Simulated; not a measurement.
# Zr2Os2Cl12, r2SCAN: a self-consistent calculation at fixed positions

Program: an electronic-structure code (development build), plane waves with its own PAW datasets. The cell is a known structure type with other elements put in, then strained and with its atoms displaced. It was generated, and needn't be a real material.

## Input

Lengths are in Å, energies in eV and positions fractional. Keys for the starting density, mixing and convergence are left out.

```yaml
crystal:
  lattice:
    - [2.974525, 5.619915, -0.077162]
    - [-3.026176, 5.649735, -0.012935]
    - [-0.120482, -0.097578, 12.081089]
  atoms:
    - { symbol: Zr, position: [0.657772, 0.672087, 0.753015] }
    - { symbol: Zr, position: [0.354125, 0.315098, 0.242094] }
    - { symbol: Os, position: [0.013478, 0.99164, 0.751925] }
    - { symbol: Os, position: [0.998567, 0.997668, 0.249516] }
    - { symbol: Cl, position: [0.318345, 0.983448, 0.634773] }
    - { symbol: Cl, position: [0.688608, 0.336474, 0.626057] }
    - { symbol: Cl, position: [0.963383, 0.702551, 0.620318] }
    - { symbol: Cl, position: [0.684903, 0.974143, 0.871478] }
    - { symbol: Cl, position: [0.970562, 0.326627, 0.865393] }
    - { symbol: Cl, position: [0.32773, 0.686611, 0.865062] }
    - { symbol: Cl, position: [0.680185, 0.017226, 0.362165] }
    - { symbol: Cl, position: [0.31462, 0.661944, 0.374948] }
    - { symbol: Cl, position: [0.038093, 0.304731, 0.369054] }
    - { symbol: Cl, position: [0.321137, 0.018368, 0.127893] }
    - { symbol: Cl, position: [0.019598, 0.665052, 0.125452] }
    - { symbol: Cl, position: [0.667271, 0.305988, 0.129542] }
kpoints:
  mp_grid: { grid: [4, 4, 2], shift: [0.0, 0.5, 0.0] }
magnetization:
  spin_polarized: false
scf:
  occupations: { method: fermi_dirac }
  lower_state_search: "off"
hamiltonian:
  pseudopotentials: { kind: paw }
  xc: r2scan
basis:
  ecutwfc: 500
```

## Result

- Free energy: -44208.0828 eV per cell, -2763.0052 eV per atom (its zero depends on the PAW datasets)
- Energy extrapolated to zero smearing: -44208.0810 eV per cell
- Valence electrons: 140
- k-points at the start of the run: 16
- Spin: not polarised

Electrons near each atom are the smooth valence density's integral over a sphere (radii in Å: Zr 1.40, Os 1.40, Cl 1.28). The spheres may overlap, only waves up to 11 Å⁻¹ are summed, and the values aren't ionic charges.

| Atom | Electrons |
|---|---|
| Zr 1 | 9.95 |
| Zr 2 | 9.98 |
| Os 3 | 14.74 |
| Os 4 | 14.64 |
| Cl 5 | 6.32 |
| Cl 6 | 6.25 |
| Cl 7 | 6.21 |
| Cl 8 | 6.24 |
| Cl 9 | 6.33 |
| Cl 10 | 6.37 |
| Cl 11 | 6.34 |
| Cl 12 | 6.24 |
| Cl 13 | 6.22 |
| Cl 14 | 6.25 |
| Cl 15 | 6.26 |
| Cl 16 | 6.33 |

Long-wave Fourier components of the smooth valence density, as its integral over the cell times exp(-iG·r), in electrons:

| h k l | d, Å | Re | Im |
|---|---|---|---|
| 0 0 1 | 12.078 | 0.78 | 0.07 |
| 0 0 2 | 6.039 | -50.4 | -0.48 |
| 1 1 0 | 5.634 | 20.6 | 0.17 |
| 0 1 0 | 5.317 | 21.5 | 0.64 |
| 1 0 0 | 5.274 | 18.5 | -0.31 |
| 1 1 -1 | 5.138 | -21.1 | -0.54 |
| 1 1 1 | 5.074 | 19.5 | 1.28 |
| 0 1 1 | 4.886 | -18.6 | -1.01 |
| 1 0 -1 | 4.880 | 14.5 | -0.55 |
| 0 1 -1 | 4.847 | 19.5 | 0.15 |
| 1 0 1 | 4.788 | -16.3 | 0.82 |
| 1 1 -2 | 4.153 | -16.6 | 0.30 |
| 1 1 2 | 4.087 | -14.9 | 1.79 |
| 0 0 3 | 4.026 | -2.46 | -0.28 |

This state isn't known to be the ground state.
